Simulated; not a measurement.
# Mn2, r2SCAN: a self-consistent calculation at fixed positions

Program: an electronic-structure code (development build), plane waves with its own PAW datasets. The system is an isolated atom, molecule or cluster in a periodic box.

## Input

Lengths are in Å, energies in eV and positions fractional. Keys for the starting density, mixing and convergence are left out.

```yaml
crystal:
  lattice:
    - [12.858534, 0.0, 0.0]
    - [0.0, 11.617397, 0.0]
    - [0.0, 0.0, 11.11965]
  atoms:
    - { symbol: Mn, position: [0.330701, 0.938487, 0.722349] }
    - { symbol: Mn, position: [0.208252, 0.103814, 0.96991] }
kpoints:
  mp_grid: { grid: [1, 1, 1], shift: [0.0, 0.0, 0.0] }
magnetization:
  spin_polarized: false
scf:
  occupations: { method: fermi_dirac }
  lower_state_search: "off"
hamiltonian:
  pseudopotentials: { kind: paw }
  xc: r2scan
basis:
  ecutwfc: 500
```

## Result

- Free energy: -7791.6405 eV per cell, -3895.8203 eV per atom (its zero depends on the PAW datasets)
- Energy extrapolated to zero smearing: -7791.5002 eV per cell
- Valence electrons: 30
- k-points at the start of the run: 1
- Spin: not polarised

Electrons near each atom are the smooth valence density's integral over a sphere (radii in Å: Mn 1.40). The spheres may overlap, only waves up to 11 Å⁻¹ are summed, and the values aren't ionic charges.

| Atom | Electrons |
|---|---|
| Mn 1 | 13.71 |
| Mn 2 | 13.71 |

Long-wave Fourier components of the smooth valence density, as its integral over the cell times exp(-iG·r), in electrons:

| h k l | d, Å | Re | Im |
|---|---|---|---|
| 1 0 0 | 12.858 | -3.31 | -26.9 |
| 0 1 0 | 11.617 | 25.0 | -3.35 |
| 0 0 1 | 11.120 | 11.8 | 17.0 |
| 1 1 0 | 8.620 | -7.09 | -27.2 |
| 1 -1 0 | 8.620 | 0.18 | -17.6 |
| 1 0 1 | 8.411 | 19.5 | -17.3 |
| 1 0 -1 | 8.411 | -10.1 | -5.27 |
| 0 1 1 | 8.033 | 5.23 | 5.76 |
| 0 1 -1 | 8.033 | 12.3 | -24.2 |
| 1 1 1 | 6.813 | 11.0 | -12.8 |
| 1 1 -1 | 6.813 | -20.7 | -7.52 |
| 1 -1 1 | 6.813 | 22.6 | -15.2 |
| 1 -1 -1 | 6.813 | 2.26 | 1.60 |
| 2 0 0 | 6.429 | -19.0 | 4.74 |

This state isn't known to be the ground state.
